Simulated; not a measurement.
# LuFe2O4, r2SCAN with spin-orbit coupling: a self-consistent calculation at fixed positions

Program: an electronic-structure code (development build), plane waves with its own PAW datasets. The cell is strained, with displaced atoms. It was generated, and needn't be a real material.

## Input

Lengths are in Å, energies in eV and positions fractional. Keys for the starting density, mixing and convergence are left out.

```yaml
crystal:
  lattice:
    - [3.52992, 0.005328, -0.004204]
    - [-1.760346, 3.036654, 0.002232]
    - [-0.013372, -2.025842, 8.6114]
  atoms:
    - { symbol: Lu, position: [0.005334, 0.985028, 0.002643] }
    - { symbol: Fe, position: [0.250187, 0.463438, 0.646689] }
    - { symbol: Fe, position: [0.782637, 0.572192, 0.353515] }
    - { symbol: O, position: [0.127595, 0.264835, 0.386779] }
    - { symbol: O, position: [0.848208, 0.723883, 0.614369] }
    - { symbol: O, position: [0.295304, 0.587341, 0.876402] }
    - { symbol: O, position: [0.709992, 0.432052, 0.132074] }
kpoints:
  mp_grid: { grid: [6, 6, 2], shift: [0.5, 0.0, 0.5] }
magnetization:
  noncollinear: true
  spin_orbit: true
scf:
  occupations: { method: fermi_dirac }
hamiltonian:
  pseudopotentials: { kind: paw_fr }
  xc: r2scan
basis:
  ecutwfc: 500
```

## Result

- Free energy: -25963.3450 eV per cell, -3709.0493 eV per atom (its zero depends on the PAW datasets)
- Energy extrapolated to zero smearing: -25963.2437 eV per cell
- Valence electrons: 81
- k-points at the start of the run: 36
- Spin: spinor wavefunctions, with every site's spin moment under 0.01 μB

Electrons near each atom are the smooth valence density's integral over a sphere (radii in Å: Lu 1.40, Fe 1.40, O 0.95). The spheres may overlap, only waves up to 11 Å⁻¹ are summed, and the values aren't ionic charges.

| Atom | Electrons |
|---|---|
| Lu 1 | 22.90 |
| Fe 2 | 15.69 |
| Fe 3 | 15.70 |
| O 4 | 5.60 |
| O 5 | 5.62 |
| O 6 | 5.72 |
| O 7 | 5.74 |

Long-wave Fourier components of the smooth valence density, as the integral over the cell of the density times exp(-iG·r), in electrons:

| h k l | d, Å | Re | Im |
|---|---|---|---|
| 0 0 1 | 8.611 | 4.46 | -0.56 |
| 0 0 2 | 4.306 | 14.2 | -0.65 |
| 1 0 0 | 3.035 | 22.9 | -0.35 |
| 1 -1 0 | 3.028 | 26.7 | -1.99 |
| 0 1 -1 | 3.018 | 28.2 | 1.48 |
| 1 0 -1 | 2.976 | -9.87 | 1.64 |
| 1 -1 1 | 2.966 | -11.8 | -2.76 |
| 0 1 0 | 2.959 | -13.2 | 4.42 |
| 0 0 3 | 2.870 | 35.4 | -0.41 |
| 1 0 1 | 2.761 | 28.1 | -3.27 |
| 1 -1 -1 | 2.759 | 26.2 | -1.71 |
| 0 1 -2 | 2.750 | 24.4 | 0.30 |
| 1 0 -2 | 2.633 | 22.0 | -2.74 |
| 1 -1 2 | 2.623 | 20.8 | -2.50 |

A later search on this cell and these settings reached a state 640 meV per atom lower, so the state above isn't the ground state.
